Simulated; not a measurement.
# SnIrMn, a composed functional: a self-consistent calculation at fixed positions

Program: an electronic-structure code (development build), plane waves with its own PAW datasets. The cell is a known structure type with other elements put in, at an estimated volume. It was generated, and needn't be a real material.

## Input

Lengths are in Å, energies in eV and positions fractional. Keys for the starting density, mixing and convergence are left out.

```yaml
crystal:
  lattice:
    - [0.0, 3.155917, 3.155917]
    - [3.155917, 0.0, 3.155917]
    - [3.155917, 3.155917, 0.0]
  atoms:
    - { symbol: Sn, position: [0.0, 0.0, 0.0], spin: 0.0 }
    - { symbol: Ir, position: [0.5, 0.5, 0.5], spin: 1.0 }
    - { symbol: Mn, position: [0.25, 0.25, 0.25], spin: 4.5 }
kpoints:
  mp_grid: { grid: [3, 3, 3], shift: [0, 0, 0] }
magnetization:
  spin_polarized: true
scf:
  occupations: { method: fermi_dirac }
hamiltonian:
  pseudopotentials: { kind: paw }
  xc:
    exchange: hjs_pbesol
    correlation: pbesol
    exx: { coeff: 0.182, omega: 0.151 }
basis:
  ecutwfc: 420
```

## Result

The hybrid ran on the mesh above. Its free energy and density were then corrected to a 5×5×5 mesh, by adding the change that a PBEsol run showed between the two meshes.

- Free energy: -21666.6316 eV per cell, -7222.2105 eV per atom (its zero depends on the PAW datasets)
- Valence electrons: 46
- k-points at the start of the run: 4
- Spin: collinear
- Total spin moment of the cell: about 3.6 μB

Electrons near each atom are the smooth valence density's integral over a sphere (radii in Å: Sn 1.40, Ir 1.40, Mn 1.40). The spheres may overlap, only waves up to 11 Å⁻¹ are summed, and the values aren't ionic charges. The spin moments are the program's own, from other spheres that don't overlap.

| Atom | Electrons | Spin moment, μB |
|---|---|---|
| Sn 1 | 12.20 | -0.11 |
| Ir 2 | 15.75 | 0.35 |
| Mn 3 | 14.31 | 3.93 |

Long-wave Fourier components of the smooth valence density, as its integral over the cell times exp(-iG·r), in electrons:

| h k l | d, Å | Re | Im |
|---|---|---|---|
| 0 1 0 | 3.644 | -2.33 | -11.4 |
| 1 0 0 | 3.644 | -2.33 | -11.4 |
| 1 1 1 | 3.644 | -2.33 | 11.4 |
| 0 0 1 | 3.644 | -2.33 | -11.4 |
| 0 1 1 | 3.156 | 8.22 | 0.00 |
| 1 0 1 | 3.156 | 8.22 | 0.00 |
| 1 1 0 | 3.156 | 8.22 | 0.00 |
| 1 1 2 | 2.232 | 21.1 | 0.00 |
| 1 2 1 | 2.232 | 21.1 | 0.00 |
| 1 -1 0 | 2.232 | 21.1 | 0.00 |
| 2 1 1 | 2.232 | 21.1 | 0.00 |
| 0 1 -1 | 2.232 | 21.1 | 0.00 |
| 1 0 -1 | 2.232 | 21.1 | 0.00 |
| 1 2 2 | 1.903 | -0.28 | -7.05 |

This state isn't known to be the ground state.
